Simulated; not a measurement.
# Ag4In4Br4, PBE: a self-consistent calculation at fixed positions

Program: an electronic-structure code (development build), plane waves with its own PAW datasets. The cell is a known structure type with other elements put in, at an estimated volume. It was generated, and needn't be a real material.

## Input

Lengths are in Å, energies in eV and positions fractional. Keys for the starting density, mixing and convergence are left out.

```yaml
crystal:
  lattice:
    - [7.054759, 0.0, 0.0]
    - [0.0, 7.272641, 0.0]
    - [3.343505, 0.0, 7.095955]
  atoms:
    - { symbol: Ag, position: [0.7758, 0.1308, 0.4414] }
    - { symbol: Ag, position: [0.7242, 0.6308, 0.0586] }
    - { symbol: Ag, position: [0.2242, 0.8692, 0.5586] }
    - { symbol: Ag, position: [0.2758, 0.3692, 0.9414] }
    - { symbol: In, position: [0.8575, 0.3006, 0.1181] }
    - { symbol: In, position: [0.6425, 0.8006, 0.3819] }
    - { symbol: In, position: [0.1425, 0.6994, 0.8819] }
    - { symbol: In, position: [0.3575, 0.1994, 0.6181] }
    - { symbol: Br, position: [0.767, 0.1026, 0.9163] }
    - { symbol: Br, position: [0.733, 0.6026, 0.5837] }
    - { symbol: Br, position: [0.233, 0.8974, 0.0837] }
    - { symbol: Br, position: [0.267, 0.3974, 0.4163] }
kpoints:
  mp_grid: { grid: [3, 3, 3], shift: [0.5, 0.0, 0.0] }
magnetization:
  spin_polarized: false
scf:
  occupations: { method: cold, width: 0.2078 }
  lower_state_search: "off"
hamiltonian:
  pseudopotentials: { kind: paw }
  xc: pbe
basis:
  ecutwfc: 420
```

## Result

- Free energy: -63886.5615 eV per cell, -5323.8801 eV per atom (its zero depends on the PAW datasets)
- Energy extrapolated to zero smearing: -63886.5707 eV per cell
- Valence electrons: 156
- k-points at the start of the run: 10
- Spin: not polarised

Electrons near each atom are the smooth valence density's integral over a sphere (radii in Å: Ag 1.40, In 1.40, Br 1.40). The spheres may overlap, only waves up to 11 Å⁻¹ are summed, and the values aren't ionic charges.

| Atom | Electrons |
|---|---|
| Ag 1 | 18.03 |
| Ag 2 | 18.03 |
| Ag 3 | 18.03 |
| Ag 4 | 18.03 |
| In 5 | 11.56 |
| In 6 | 11.56 |
| In 7 | 11.56 |
| In 8 | 11.56 |
| Br 9 | 6.11 |
| Br 10 | 6.11 |
| Br 11 | 6.11 |
| Br 12 | 6.11 |

Long-wave Fourier components of the smooth valence density, as its integral over the cell times exp(-iG·r), in electrons:

| h k l | d, Å | Re | Im |
|---|---|---|---|
| 1 0 1 | 6.251 | 48.9 | 0.00 |
| 0 1 1 | 5.079 | -36.5 | 0.00 |
| 0 1 -1 | 5.079 | -36.5 | 0.00 |
| 1 1 0 | 4.797 | 0.56 | 0.00 |
| 1 -1 0 | 4.797 | 0.56 | 0.00 |
| 1 1 1 | 4.741 | -28.9 | 0.00 |
| 1 -1 1 | 4.741 | 28.9 | 0.00 |
| 1 0 -1 | 3.977 | -22.4 | 0.00 |
| 0 2 0 | 3.636 | -27.8 | 0.00 |
| 0 0 2 | 3.548 | 51.6 | 0.00 |
| 1 1 -1 | 3.489 | 4.12 | 0.00 |
| 1 -1 -1 | 3.489 | -4.12 | 0.00 |
| 1 1 2 | 3.425 | -38.6 | 0.00 |
| 1 -1 2 | 3.425 | -38.6 | 0.00 |

This state isn't known to be the ground state.
